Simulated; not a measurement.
# Mo2B4, PBE: a self-consistent calculation at fixed positions

Program: an electronic-structure code (development build), plane waves with its own PAW datasets. The cell is strained, with displaced atoms. It was generated, and needn't be a real material.

## Input

Lengths are in Å, energies in eV and positions fractional. Keys for the starting density, mixing and convergence are left out.

```yaml
crystal:
  lattice:
    - [3.303458, 0.06927, -3.095191]
    - [-1.625875, 2.569695, -0.033445]
    - [3.271953, -0.027753, 3.064324]
  atoms:
    - { symbol: Mo, position: [0.034791, 0.106039, 0.023214] }
    - { symbol: Mo, position: [0.51173, 0.046339, 0.489757] }
    - { symbol: B, position: [0.440659, 0.630902, 0.934026] }
    - { symbol: B, position: [0.909463, 0.616958, 0.409823] }
    - { symbol: B, position: [0.12708, 0.333351, 0.602821] }
    - { symbol: B, position: [0.589773, 0.316907, 0.045967] }
kpoints:
  mp_grid: { grid: [4, 7, 5], shift: [0.5, 0.5, 0.5] }
magnetization:
  spin_polarized: false
scf:
  occupations: { method: fermi_dirac }
  lower_state_search: "off"
hamiltonian:
  pseudopotentials: { kind: paw }
  xc: pbe
basis:
  ecutwfc: 420
```

## Result

- Free energy: -10535.4074 eV per cell, -1755.9012 eV per atom (its zero depends on the PAW datasets)
- Energy extrapolated to zero smearing: -10535.3673 eV per cell
- Valence electrons: 40
- k-points at the start of the run: 70
- Spin: not polarised

Electrons near each atom are the smooth valence density's integral over a sphere (radii in Å: Mo 1.40, B 1.15). The spheres may overlap, only waves up to 11 Å⁻¹ are summed, and the values aren't ionic charges.

| Atom | Electrons |
|---|---|
| Mo 1 | 13.29 |
| Mo 2 | 13.25 |
| B 3 | 3.77 |
| B 4 | 3.42 |
| B 5 | 3.32 |
| B 6 | 3.54 |

Long-wave Fourier components of the smooth valence density, as the integral over the cell of the density times exp(-iG·r), in electrons:

| h k l | d, Å | Re | Im |
|---|---|---|---|
| 1 0 0 | 4.186 | -0.72 | -1.48 |
| 0 0 1 | 4.083 | 0.42 | -1.74 |
| 1 0 -1 | 3.079 | 10.0 | -0.99 |
| 1 0 1 | 2.789 | 11.4 | -2.52 |
| 1 -1 1 | 2.756 | 11.6 | 4.77 |
| 0 1 -1 | 2.745 | -0.93 | -1.09 |
| 1 -1 0 | 2.694 | -0.21 | 1.44 |
| 0 1 0 | 2.579 | 8.66 | -6.41 |
| 2 0 0 | 2.093 | 9.95 | -2.86 |
| 0 1 -2 | 2.062 | 9.12 | -3.36 |
| 2 -1 0 | 2.044 | 9.85 | 1.20 |
| 0 0 2 | 2.041 | 10.1 | -0.58 |
| 2 -1 1 | 2.022 | -0.20 | -0.27 |
| 1 -1 2 | 2.018 | 0.62 | -1.14 |

This state isn't known to be the ground state.
